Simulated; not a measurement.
# Pd5I2Al, PBE: a self-consistent calculation at fixed positions

Program: an electronic-structure code (development build), plane waves with its own PAW datasets. The cell is strained, with displaced atoms. It was generated, and needn't be a real material.

## Input

Lengths are in Å, energies in eV and positions fractional. Keys for the starting density, mixing and convergence are left out.

```yaml
crystal:
  lattice:
    - [0.004524, 3.943026, 0.008864]
    - [3.944685, 0.004524, -0.006441]
    - [1.99015, 1.952381, -9.51375]
  atoms:
    - { symbol: Pd, position: [0.94298, 0.993143, 0.00777] }
    - { symbol: I, position: [0.158377, 0.1761, 0.62078] }
    - { symbol: I, position: [0.843168, 0.813252, 0.385412] }
    - { symbol: Pd, position: [0.614182, 0.069794, 0.809728] }
    - { symbol: Pd, position: [0.088612, 0.54049, 0.836251] }
    - { symbol: Pd, position: [0.323919, 0.942195, 0.191929] }
    - { symbol: Pd, position: [0.848702, 0.361663, 0.206492] }
    - { symbol: Al, position: [0.521085, 0.522518, 0.99766] }
kpoints:
  mp_grid: { grid: [5, 5, 2], shift: [0.0, 0.5, 0.0] }
magnetization:
  spin_polarized: false
scf:
  occupations: { method: fermi_dirac }
  lower_state_search: "off"
hamiltonian:
  pseudopotentials: { kind: paw }
  xc: pbe
basis:
  ecutwfc: 420
```

## Result

- Free energy: -50428.9000 eV per cell, -6303.6125 eV per atom (its zero depends on the PAW datasets)
- Energy extrapolated to zero smearing: -50428.8424 eV per cell
- Valence electrons: 127
- k-points at the start of the run: 26
- Spin: not polarised

Electrons near each atom are the smooth valence density's integral over a sphere (radii in Å: Pd 1.40, I 1.40, Al 1.40). The spheres may overlap, only waves up to 11 Å⁻¹ are summed, and the values aren't ionic charges.

| Atom | Electrons |
|---|---|
| Pd 1 | 17.65 |
| I 2 | 15.16 |
| I 3 | 15.29 |
| Pd 4 | 17.53 |
| Pd 5 | 17.55 |
| Pd 6 | 17.64 |
| Pd 7 | 17.54 |
| Al 8 | 2.41 |

Long-wave Fourier components of the smooth valence density, as its integral over the cell times exp(-iG·r), in electrons:

| h k l | d, Å | Re | Im |
|---|---|---|---|
| 0 0 1 | 9.515 | 22.0 | -2.23 |
| 0 0 2 | 4.757 | -23.0 | 4.17 |
| 0 1 1 | 3.865 | 16.7 | -4.56 |
| 1 0 0 | 3.864 | 28.1 | 5.56 |
| 0 1 0 | 3.860 | 25.8 | -6.87 |
| 1 0 1 | 3.857 | 15.0 | 0.89 |
| 1 0 -1 | 3.356 | -5.71 | 4.67 |
| 0 1 2 | 3.355 | -12.9 | 0.20 |
| 0 1 -1 | 3.345 | -5.60 | 1.88 |
| 1 0 2 | 3.342 | -7.76 | 3.70 |
| 0 0 3 | 3.172 | -17.5 | 6.91 |
| 1 1 1 | 2.792 | -13.0 | -7.31 |
| 1 -1 0 | 2.785 | -10.6 | 0.67 |
| 1 0 -2 | 2.745 | 27.4 | 0.08 |

This state isn't known to be the ground state.
